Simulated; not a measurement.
# Lu, r2SCAN: a self-consistent calculation at fixed positions

Program: an electronic-structure code (development build), plane waves with its own PAW datasets. The system is an isolated atom, molecule or cluster in a periodic box.

## Input

Lengths are in Å, energies in eV and positions fractional. Keys for the starting density, mixing and convergence are left out.

```yaml
crystal:
  lattice:
    - [10.206176, 0.0, 0.0]
    - [0.0, 9.941174, 0.0]
    - [0.0, 0.0, 10.211703]
  atoms:
    - { symbol: Lu, position: [0.5, 0.5, 0.5], spin: 1.0 }
kpoints:
  mp_grid: { grid: [1, 1, 1], shift: [0.0, 0.0, 0.0] }
magnetization:
  spin_polarized: true
scf:
  occupations: { method: fermi_dirac }
hamiltonian:
  pseudopotentials: { kind: paw }
  xc: r2scan
basis:
  ecutwfc: 500
```

## Result

- Free energy: -14739.4142 eV per cell, -14739.4142 eV per atom (its zero depends on the PAW datasets)
- Energy extrapolated to zero smearing: -14739.4099 eV per cell
- Valence electrons: 25
- k-points at the start of the run: 1
- Spin: collinear
- Total spin moment of the cell: about 1.0 μB

Electrons near each atom are the smooth valence density's integral over a sphere (radii in Å: Lu 1.40). The spheres may overlap, only waves up to 11 Å⁻¹ are summed, and the values aren't ionic charges. The spin moments are the program's own, from other spheres that don't overlap.

| Atom | Electrons | Spin moment, μB |
|---|---|---|
| Lu 1 | 22.72 | 0.99 |

Long-wave Fourier components of the smooth valence density, as its integral over the cell times exp(-iG·r), in electrons:

| h k l | d, Å | Re | Im |
|---|---|---|---|
| 0 0 1 | 10.212 | -23.9 | 0.00 |
| 1 0 0 | 10.206 | -23.8 | 0.00 |
| 0 1 0 | 9.941 | -23.8 | 0.00 |
| 1 0 1 | 7.219 | 22.9 | 0.00 |
| 1 0 -1 | 7.219 | 22.9 | 0.00 |
| 0 1 1 | 7.123 | 22.9 | 0.00 |
| 0 1 -1 | 7.123 | 22.9 | 0.00 |
| 1 1 0 | 7.121 | 22.8 | 0.00 |
| 1 -1 0 | 7.121 | 22.8 | 0.00 |
| 1 1 1 | 5.841 | -22.0 | 0.00 |
| 1 1 -1 | 5.841 | -22.0 | 0.00 |
| 1 -1 1 | 5.841 | -22.0 | 0.00 |
| 1 -1 -1 | 5.841 | -22.0 | 0.00 |
| 0 0 2 | 5.106 | 21.4 | 0.00 |

This state isn't known to be the ground state.
